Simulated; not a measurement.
# Ag2F2Cl, HSE06: a self-consistent calculation at fixed positions

Program: an electronic-structure code (development build), plane waves with its own PAW datasets. The cell is a crystal's, with a point defect. It was generated, and needn't be a real material.

## Input

Lengths are in Å, energies in eV and positions fractional. Keys for the starting density, mixing and convergence are left out.

```yaml
crystal:
  lattice:
    - [-2.779341, -0.019017, 2.824402]
    - [2.828648, -0.064372, 2.873709]
    - [-0.045356, 5.659731, -0.083389]
  atoms:
    - { symbol: Ag, position: [0.004413, 0.988102, 0.995112] }
    - { symbol: Ag, position: [0.501873, 0.488915, 0.504707] }
    - { symbol: F, position: [0.004309, 0.999719, 0.497628] }
    - { symbol: F, position: [0.497716, 0.502998, 0.999411] }
    - { symbol: Cl, position: [0.997281, 0.477494, 0.742389] }
kpoints:
  mp_grid: { grid: [3, 3, 2], shift: [0, 0, 0] }
magnetization:
  spin_polarized: false
scf:
  occupations: { method: fermi_dirac }
hamiltonian:
  pseudopotentials: { kind: paw }
  xc: hse06
basis:
  ecutwfc: 420
```

## Result

The hybrid ran on the mesh above. Its free energy and density were then corrected to a 5×5×3 mesh, by adding the change that a PBE run showed between the two meshes.

- Free energy: -17879.7277 eV per cell, -3575.9455 eV per atom (its zero depends on the PAW datasets)
- Valence electrons: 59
- k-points at the start of the run: 10
- Spin: not polarised

Electrons near each atom are the smooth valence density's integral over a sphere (radii in Å: Ag 1.40, F 0.96, Cl 1.28). The spheres may overlap, only waves up to 11 Å⁻¹ are summed, and the values aren't ionic charges.

| Atom | Electrons |
|---|---|
| Ag 1 | 17.81 |
| Ag 2 | 17.87 |
| F 3 | 6.65 |
| F 4 | 6.65 |
| Cl 5 | 6.27 |

Long-wave Fourier components of the smooth valence density, as its integral over the cell times exp(-iG·r), in electrons:

| h k l | d, Å | Re | Im |
|---|---|---|---|
| 0 0 1 | 5.657 | -0.26 | 6.68 |
| 0 1 0 | 4.030 | -4.65 | -0.43 |
| 1 0 0 | 3.962 | 4.64 | -0.41 |
| 0 1 -1 | 3.333 | 14.9 | 6.07 |
| 1 0 -1 | 3.259 | 15.0 | -4.20 |
| 0 1 1 | 3.234 | 15.7 | -1.83 |
| 1 0 1 | 3.231 | 14.8 | 3.25 |
| 1 1 0 | 2.848 | 31.9 | 0.63 |
| 0 0 2 | 2.829 | 31.9 | -0.08 |
| 1 -1 0 | 2.803 | 31.6 | -1.83 |
| 1 1 -1 | 2.574 | -0.22 | 2.00 |
| 1 -1 1 | 2.528 | -0.13 | -1.86 |
| 1 1 1 | 2.514 | 0.50 | -1.91 |
| 1 -1 -1 | 2.496 | 0.35 | 1.95 |

This state isn't known to be the ground state.
